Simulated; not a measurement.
# La4Si4, a composed functional: a self-consistent calculation at fixed positions

Program: an electronic-structure code (development build), plane waves with its own PAW datasets. The cell is a known structure type with other elements put in, at an estimated volume. It was generated, and needn't be a real material.

## Input

Lengths are in Å, energies in eV and positions fractional. Keys for the starting density, mixing and convergence are left out.

```yaml
crystal:
  lattice:
    - [8.10105, 0.0, 0.0]
    - [0.0, 3.919961, 0.0]
    - [0.0, 0.0, 5.845396]
  atoms:
    - { symbol: La, position: [0.1791, 0.25, 0.3857] }
    - { symbol: La, position: [0.3209, 0.75, 0.8857] }
    - { symbol: La, position: [0.6791, 0.25, 0.1143] }
    - { symbol: La, position: [0.8209, 0.75, 0.6143] }
    - { symbol: Si, position: [0.5371, 0.25, 0.6269] }
    - { symbol: Si, position: [0.9629, 0.75, 0.1269] }
    - { symbol: Si, position: [0.0371, 0.25, 0.8731] }
    - { symbol: Si, position: [0.4629, 0.75, 0.3731] }
kpoints:
  mp_grid: { grid: [2, 3, 2], shift: [0, 0, 0] }
magnetization:
  spin_polarized: false
scf:
  occupations: { method: fermi_dirac }
hamiltonian:
  pseudopotentials: { kind: paw }
  xc:
    exchange: pbe
    correlation: pbe
    exx: { coeff: 0.138, omega: 0.168 }
basis:
  ecutwfc: 420
```

## Result

The hybrid ran on the mesh above. Its free energy and density were then corrected to a 3×5×3 mesh, by adding the change that a PBE run showed between the two meshes.

- Free energy: -27560.1369 eV per cell, -3445.0171 eV per atom (its zero depends on the PAW datasets)
- Valence electrons: 60
- k-points at the start of the run: 8
- Spin: not polarised

Electrons near each atom are the smooth valence density's integral over a sphere (radii in Å: La 1.40, Si 1.40). The spheres may overlap, only waves up to 11 Å⁻¹ are summed, and the values aren't ionic charges.

| Atom | Electrons |
|---|---|
| La 1 | 8.31 |
| La 2 | 8.31 |
| La 3 | 8.31 |
| La 4 | 8.31 |
| Si 5 | 3.46 |
| Si 6 | 3.46 |
| Si 7 | 3.46 |
| Si 8 | 3.46 |

Long-wave Fourier components of the smooth valence density, as its integral over the cell times exp(-iG·r), in electrons:

| h k l | d, Å | Re | Im |
|---|---|---|---|
| 1 0 1 | 4.740 | -2.42 | 0.00 |
| 1 0 -1 | 4.740 | -2.42 | 0.00 |
| 2 0 0 | 4.051 | -7.99 | 0.00 |
| 2 0 1 | 3.329 | -7.82 | 0.00 |
| 2 0 -1 | 3.329 | 7.82 | 0.00 |
| 0 1 1 | 3.256 | -7.87 | 0.00 |
| 0 1 -1 | 3.256 | 7.87 | 0.00 |
| 1 1 1 | 3.021 | 10.2 | 0.00 |
| 1 1 -1 | 3.021 | 10.2 | 0.00 |
| 1 -1 1 | 3.021 | -10.2 | 0.00 |
| 1 -1 -1 | 3.021 | -10.2 | 0.00 |
| 0 0 2 | 2.923 | 1.62 | 0.00 |
| 2 1 0 | 2.817 | -12.6 | 0.00 |
| 2 -1 0 | 2.817 | 12.6 | 0.00 |

This state isn't known to be the ground state.
